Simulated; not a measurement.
# Ag2Sc2N4, r2SCAN: a self-consistent calculation at fixed positions

Program: an electronic-structure code (development build), plane waves with its own PAW datasets. The cell is a known structure type with other elements put in, at an estimated volume. It was generated, and needn't be a real material.

## Input

Lengths are in Å, energies in eV and positions fractional. Keys for the starting density, mixing and convergence are left out.

```yaml
crystal:
  lattice:
    - [1.635633, 2.832998, 0.0]
    - [-1.635633, 2.832998, 0.0]
    - [0.0, 0.0, 12.532903]
  atoms:
    - { symbol: Ag, position: [0.3333, 0.3334, 0.25] }
    - { symbol: Ag, position: [0.6666, 0.6667, 0.75] }
    - { symbol: Sc, position: [0.0, 0.0, 0.0] }
    - { symbol: Sc, position: [0.0, 0.0, 0.5] }
    - { symbol: "N", position: [0.3333, 0.3334, 0.0818] }
    - { symbol: "N", position: [0.6666, 0.6667, 0.5818] }
    - { symbol: "N", position: [0.3333, 0.3334, 0.4182] }
    - { symbol: "N", position: [0.6667, 0.6667, 0.9182] }
kpoints:
  mp_grid: { grid: [6, 6, 2], shift: [0.0, 0.0, 0.5] }
magnetization:
  spin_polarized: false
scf:
  occupations: { method: fermi_dirac }
  lower_state_search: "off"
hamiltonian:
  pseudopotentials: { kind: paw }
  xc: r2scan
basis:
  ecutwfc: 500
```

## Result

- Free energy: -21028.3462 eV per cell, -2628.5433 eV per atom (its zero depends on the PAW datasets)
- Energy extrapolated to zero smearing: -21028.2089 eV per cell
- Valence electrons: 80
- k-points at the start of the run: 36
- Spin: not polarised

Electrons near each atom are the smooth valence density's integral over a sphere (radii in Å: Ag 1.40, Sc 1.40, N 1.02). The spheres may overlap, only waves up to 11 Å⁻¹ are summed, and the values aren't ionic charges.

| Atom | Electrons |
|---|---|
| Ag 1 | 18.03 |
| Ag 2 | 18.03 |
| Sc 3 | 10.12 |
| Sc 4 | 10.12 |
| N 5 | 4.76 |
| N 6 | 4.76 |
| N 7 | 4.76 |
| N 8 | 4.76 |

Long-wave Fourier components of the smooth valence density, as its integral over the cell times exp(-iG·r), in electrons:

| h k l | d, Å | Re | Im |
|---|---|---|---|
| 0 0 2 | 6.266 | -5.72 | 0.00 |
| 0 0 4 | 3.133 | 32.5 | 0.00 |
| 0 1 0 | 2.833 | -6.59 | 0.01 |
| 1 0 0 | 2.833 | -6.58 | -0.01 |
| 1 1 0 | 2.833 | -6.58 | 0.00 |
| 0 1 1 | 2.763 | -25.8 | 0.01 |
| 0 1 -1 | 2.763 | 25.8 | -0.01 |
| 1 0 1 | 2.763 | -25.8 | -0.01 |
| 1 0 -1 | 2.763 | 25.8 | 0.01 |
| 1 1 1 | 2.763 | 25.8 | 0.00 |
| 1 1 -1 | 2.763 | -25.8 | 0.00 |
| 0 1 2 | 2.582 | 19.1 | 0.00 |
| 0 1 -2 | 2.582 | 19.1 | 0.00 |
| 1 0 2 | 2.582 | 19.1 | 0.00 |

This state isn't known to be the ground state.
